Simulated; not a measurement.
# Si2CeTi2, r2SCAN: a self-consistent calculation at fixed positions

Program: an electronic-structure code (development build), plane waves with its own PAW datasets. The cell is a known structure type with other elements put in, at an estimated volume. It was generated, and needn't be a real material.

## Input

Lengths are in Å, energies in eV and positions fractional. Keys for the starting density, mixing and convergence are left out.

```yaml
crystal:
  lattice:
    - [0.0, 4.21099683, 0.0]
    - [4.21099683, 0.0, 0.0]
    - [2.10549791, 2.10549791, -5.09569908]
  atoms:
    - { symbol: Si, position: [0.384, 0.384, 0.232] }
    - { symbol: Si, position: [0.616, 0.616, 0.768] }
    - { symbol: Ce, position: [0.0, 0.0, 0.0] }
    - { symbol: Ti, position: [0.75, 0.25, 0.5] }
    - { symbol: Ti, position: [0.25, 0.75, 0.5] }
kpoints:
  mp_grid: { grid: [5, 5, 4], shift: [0.0, 0.0, 0.0] }
magnetization:
  spin_polarized: true
scf:
  occupations: { method: fermi_dirac, width: 0.108 }
hamiltonian:
  pseudopotentials: { kind: paw }
  xc: r2scan
basis:
  ecutwfc: 500
```

## Result

- Free energy: -12879.5366 eV per cell, -2575.9073 eV per atom (its zero depends on the PAW datasets)
- Energy extrapolated to zero smearing: -12879.4132 eV per cell
- Valence electrons: 44
- k-points at the start of the run: 33
- Spin: collinear
- Total spin moment of the cell: about 0.5 μB

Electrons near each atom are the smooth valence density's integral over a sphere (radii in Å: Si 1.40, Ce 1.40, Ti 1.40). The spheres may overlap, only waves up to 11 Å⁻¹ are summed, and the values aren't ionic charges. The spin moments are the program's own, from other spheres that don't overlap.

| Atom | Electrons | Spin moment, μB |
|---|---|---|
| Si 1 | 3.77 | -0.01 |
| Si 2 | 3.77 | -0.01 |
| Ce 3 | 9.35 | 0.67 |
| Ti 4 | 11.10 | -0.10 |
| Ti 5 | 11.10 | -0.10 |

Long-wave Fourier components of the smooth valence density, as its integral over the cell times exp(-iG·r), in electrons:

| h k l | d, Å | Re | Im |
|---|---|---|---|
| 0 0 1 | 5.096 | -10.9 | 0.00 |
| 0 1 0 | 3.892 | 3.64 | 0.00 |
| 0 1 1 | 3.892 | 3.63 | 0.00 |
| 1 0 0 | 3.892 | 3.64 | 0.00 |
| 1 0 1 | 3.892 | 3.63 | 0.00 |
| 1 1 1 | 2.978 | -7.78 | 0.00 |
| 1 -1 0 | 2.978 | -7.78 | 0.00 |
| 0 1 2 | 2.644 | 4.42 | 0.00 |
| 0 1 -1 | 2.644 | 4.42 | 0.00 |
| 1 0 2 | 2.644 | 4.42 | 0.00 |
| 1 0 -1 | 2.644 | 4.42 | 0.00 |
| 1 1 0 | 2.571 | 16.1 | 0.00 |
| 1 1 2 | 2.571 | 16.1 | 0.00 |
| 1 -1 1 | 2.571 | 16.1 | 0.00 |

This state isn't known to be the ground state. An open f shell has many self-consistent states, and a run often ends in a higher one.
